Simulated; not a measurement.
# F6Rb2Th, a composed functional: a self-consistent calculation at fixed positions

Program: an electronic-structure code (development build), plane waves with its own PAW datasets. The cell matches entry 2310863 of the Crystallography Open Database, at 0.998 times its volume per atom.

## Input

Lengths are in Å, energies in eV and positions fractional. Keys for the starting density, mixing and convergence are left out.

```yaml
crystal:
  lattice:
    - [3.422326, 5.927639, 0.0]
    - [-3.422326, 5.927639, 0.0]
    - [0.0, 0.0, 3.82701]
  atoms:
    - { symbol: F, position: [0.22, 0.78, 0.5] }
    - { symbol: F, position: [0.78, 0.0, 0.5] }
    - { symbol: F, position: [0.0, 0.22, 0.5] }
    - { symbol: Rb, position: [0.3333, 0.3334, 0.5] }
    - { symbol: Rb, position: [0.6667, 0.6666, 0.5] }
    - { symbol: F, position: [0.64, 0.36, 0.0] }
    - { symbol: F, position: [0.36, 0.0, 0.0] }
    - { symbol: F, position: [0.0, 0.64, 0.0] }
    - { symbol: Th, position: [0.0, 0.0, 0.0] }
kpoints:
  mp_grid: { grid: [2, 2, 3], shift: [0, 0, 0] }
magnetization:
  spin_polarized: false
scf:
  occupations: { method: fermi_dirac }
hamiltonian:
  pseudopotentials: { kind: paw }
  xc:
    exchange: hjs_pbesol
    correlation: pbesol
    exx: { coeff: 0.249, omega: 0.297 }
basis:
  ecutwfc: 420
```

## Result

The hybrid ran on the mesh above. Its free energy and density were then corrected to a 3×3×5 mesh, by adding the change that a PBEsol run showed between the two meshes.

- Free energy: -24401.4019 eV per cell, -2711.2669 eV per atom (its zero depends on the PAW datasets)
- Valence electrons: 72
- k-points at the start of the run: 6
- Spin: not polarised

Electrons near each atom are the smooth valence density's integral over a sphere (radii in Å: F 0.96, Rb 1.40, Th 1.40). The spheres may overlap, only waves up to 11 Å⁻¹ are summed, and the values aren't ionic charges.

| Atom | Electrons |
|---|---|
| F 1 | 6.76 |
| F 2 | 6.76 |
| F 3 | 6.76 |
| Rb 4 | 7.48 |
| Rb 5 | 7.48 |
| F 6 | 6.71 |
| F 7 | 6.71 |
| F 8 | 6.71 |
| Th 9 | 8.29 |

Long-wave Fourier components of the smooth valence density, as its integral over the cell times exp(-iG·r), in electrons:

| h k l | d, Å | Re | Im |
|---|---|---|---|
| 0 1 0 | 5.928 | 8.55 | 0.00 |
| 1 0 0 | 5.928 | 8.56 | 0.00 |
| 1 1 0 | 5.928 | 8.56 | 0.00 |
| 0 0 1 | 3.827 | -5.29 | 0.00 |
| 1 -1 0 | 3.422 | 2.62 | -5.68 |
| 1 2 0 | 3.422 | 2.62 | -5.68 |
| 2 1 0 | 3.422 | 2.62 | 5.68 |
| 0 1 1 | 3.215 | -0.62 | 0.00 |
| 0 1 -1 | 3.215 | -0.62 | 0.00 |
| 1 0 1 | 3.215 | -0.62 | 0.00 |
| 1 0 -1 | 3.215 | -0.62 | 0.00 |
| 1 1 1 | 3.215 | -0.62 | 0.00 |
| 1 1 -1 | 3.215 | -0.62 | 0.00 |
| 0 2 0 | 2.964 | -1.66 | 0.00 |

This state isn't known to be the ground state.
